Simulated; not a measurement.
# Tm2Ni4NbCrF6, PBE: a self-consistent calculation at fixed positions

Program: an electronic-structure code (development build), plane waves with its own PAW datasets. The cell is a stack of two films. It was generated, and needn't be a real material.

## Input

Lengths are in Å, energies in eV and positions fractional. Keys for the starting density, mixing and convergence are left out.

```yaml
crystal:
  lattice:
    - [6.482154, -0.015172, -0.098556]
    - [0.012677, -5.403657, 0.032411]
    - [-0.113497, -0.044672, 7.323431]
  atoms:
    - { symbol: Tm, position: [0.867216, 0.94877, 0.274849] }
    - { symbol: Tm, position: [0.110835, 0.457234, 0.270597] }
    - { symbol: Ni, position: [0.497784, 0.214317, 0.278006] }
    - { symbol: Ni, position: [0.746796, 0.466249, 0.096527] }
    - { symbol: Ni, position: [0.488942, 0.702953, 0.27854] }
    - { symbol: Ni, position: [0.234451, 0.959636, 0.10471] }
    - { symbol: Nb, position: [0.24162, 0.985151, 0.549898] }
    - { symbol: Cr, position: [0.744837, 0.467159, 0.552889] }
    - { symbol: F, position: [0.484905, 0.230778, 0.548793] }
    - { symbol: F, position: [0.007199, 0.223957, 0.559299] }
    - { symbol: F, position: [0.997437, 0.728574, 0.550213] }
    - { symbol: F, position: [0.505172, 0.736398, 0.559361] }
    - { symbol: F, position: [0.753057, 0.494543, 0.863432] }
    - { symbol: F, position: [0.24383, 0.982696, 0.785485] }
kpoints:
  mp_grid: { grid: [3, 4, 3], shift: [0.5, 0.0, 0.5] }
magnetization:
  spin_polarized: false
scf:
  occupations: { method: cold, width: 0.0275 }
  lower_state_search: "off"
hamiltonian:
  pseudopotentials: { kind: paw }
  xc: pbe
basis:
  ecutwfc: 420
```

## Result

- Free energy: -61958.1281 eV per cell, -4425.5806 eV per atom (its zero depends on the PAW datasets)
- Energy extrapolated to zero smearing: -61958.1327 eV per cell
- Valence electrons: 187
- k-points at the start of the run: 19
- Spin: not polarised

Electrons near each atom are the smooth valence density's integral over a sphere (radii in Å: Tm 1.40, Ni 1.38, Nb 1.40, Cr 1.40, F 0.96). The spheres may overlap, only waves up to 11 Å⁻¹ are summed, and the values aren't ionic charges.

| Atom | Electrons |
|---|---|
| Tm 1 | 21.00 |
| Tm 2 | 21.01 |
| Ni 3 | 17.60 |
| Ni 4 | 18.05 |
| Ni 5 | 17.56 |
| Ni 6 | 17.34 |
| Nb 7 | 12.06 |
| Cr 8 | 13.01 |
| F 9 | 6.74 |
| F 10 | 6.75 |
| F 11 | 6.72 |
| F 12 | 6.71 |
| F 13 | 6.74 |
| F 14 | 6.84 |

Long-wave Fourier components of the smooth valence density, as its integral over the cell times exp(-iG·r), in electrons:

| h k l | d, Å | Re | Im |
|---|---|---|---|
| 0 0 1 | 7.321 | -26.7 | -67.6 |
| 1 0 0 | 6.480 | -2.02 | 1.87 |
| 0 1 0 | 5.403 | -2.94 | 0.43 |
| 1 0 -1 | 4.928 | 2.10 | -1.82 |
| 1 0 1 | 4.780 | 3.15 | 5.15 |
| 0 1 1 | 4.373 | -1.10 | 2.91 |
| 0 1 -1 | 4.322 | -3.17 | 0.00 |
| 1 1 0 | 4.160 | 5.12 | -36.4 |
| 1 -1 0 | 4.140 | -1.44 | -38.4 |
| 0 0 2 | 3.660 | -26.3 | -25.4 |
| 1 -1 -1 | 3.649 | -25.0 | -10.8 |
| 1 1 -1 | 3.633 | -17.8 | -17.9 |
| 1 1 1 | 3.601 | 28.3 | -10.5 |
| 1 -1 1 | 3.559 | 15.7 | -17.2 |

This state isn't known to be the ground state.
